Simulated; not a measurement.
# CeN, PBEsol +U with spin-orbit coupling: a self-consistent calculation at fixed positions

Program: an electronic-structure code (development build), plane waves with its own PAW datasets. The cell is a known structure type with other elements put in, at an estimated volume. It was generated, and needn't be a real material.

## Input

Lengths are in Å, energies in eV and positions fractional. Keys for the starting density, mixing and convergence are left out.

```yaml
crystal:
  lattice:
    - [0.0, 2.52027, 2.52027]
    - [2.52027, 0.0, 2.52027]
    - [2.52027, 2.52027, 0.0]
  atoms:
    - { symbol: Ce, position: [0.0, 0.0, 0.0], spin: -0.42, spin_axis: [0.70711, 0.70711, 0.0] }
    - { symbol: "N", position: [0.5, 0.5, 0.5] }
kpoints:
  mp_grid: { grid: [6, 6, 6], shift: [0.0, 0.0, 0.0] }
magnetization:
  noncollinear: true
  spin_orbit: true
scf:
  occupations: { method: fermi_dirac }
hamiltonian:
  pseudopotentials: { kind: paw_fr }
  xc: pbesol
  hubbard:
    projectors: all-electron-ortho-atomic
    sites: [{ species: Ce, l: f, u_eff: 2.87 }]
basis:
  ecutwfc: 420
```

## Result

- Free energy: -6871.2076 eV per cell, -3435.6038 eV per atom (its zero depends on the PAW datasets)
- Valence electrons: 17
- Spin: spinor wavefunctions
- Total spin moment of the cell: about (-0.3, -0.3, 0.0) μB

Electrons near each atom are the smooth valence density's integral over a sphere (radii in Å: Ce 1.40, N 1.02). The spheres may overlap, only waves up to 11 Å⁻¹ are summed, and the values aren't ionic charges. The spin moments are the program's own, under a smooth weight round each atom that overlaps its neighbours', so an atom can show some of a neighbour's spin and they needn't add up to the total.

| Atom | Electrons | Spin moment (x, y, z), μB |
|---|---|---|
| Ce 1 | 9.44 | -0.26, -0.26, 0.00 |
| N 2 | 4.81 | 0.00, 0.00, 0.00 |

Eigenvalues of the Hubbard occupation matrices (spin and orbital together):

- Ce 1 4f: 0.00 0.01 0.01 0.01 0.01 0.01 0.01 0.03 0.03 0.03 0.04 0.04 0.04 0.69

Long-wave Fourier components of the smooth valence density, as its integral over the cell times exp(-iG·r), in electrons:

| h k l | d, Å | Re | Im |
|---|---|---|---|
| 0 0 1 | 2.910 | 0.94 | 0.00 |
| 0 1 0 | 2.910 | 0.94 | 0.00 |
| 1 0 0 | 2.910 | 0.94 | 0.00 |
| 1 1 1 | 2.910 | 0.94 | 0.00 |
| 0 1 1 | 2.520 | 6.14 | 0.00 |
| 1 0 1 | 2.520 | 6.14 | 0.00 |
| 1 1 0 | 2.520 | 6.14 | 0.00 |
| 0 1 -1 | 1.782 | 2.30 | 0.00 |
| 1 0 -1 | 1.782 | 2.30 | 0.00 |
| 1 1 2 | 1.782 | 2.29 | 0.00 |
| 1 2 1 | 1.782 | 2.30 | 0.00 |
| 1 -1 0 | 1.782 | 2.30 | 0.00 |
| 2 1 1 | 1.782 | 2.30 | 0.00 |
| 0 1 2 | 1.520 | -1.14 | 0.00 |

This state isn't known to be the ground state. An open f shell has many self-consistent states, and a run often ends in a higher one.
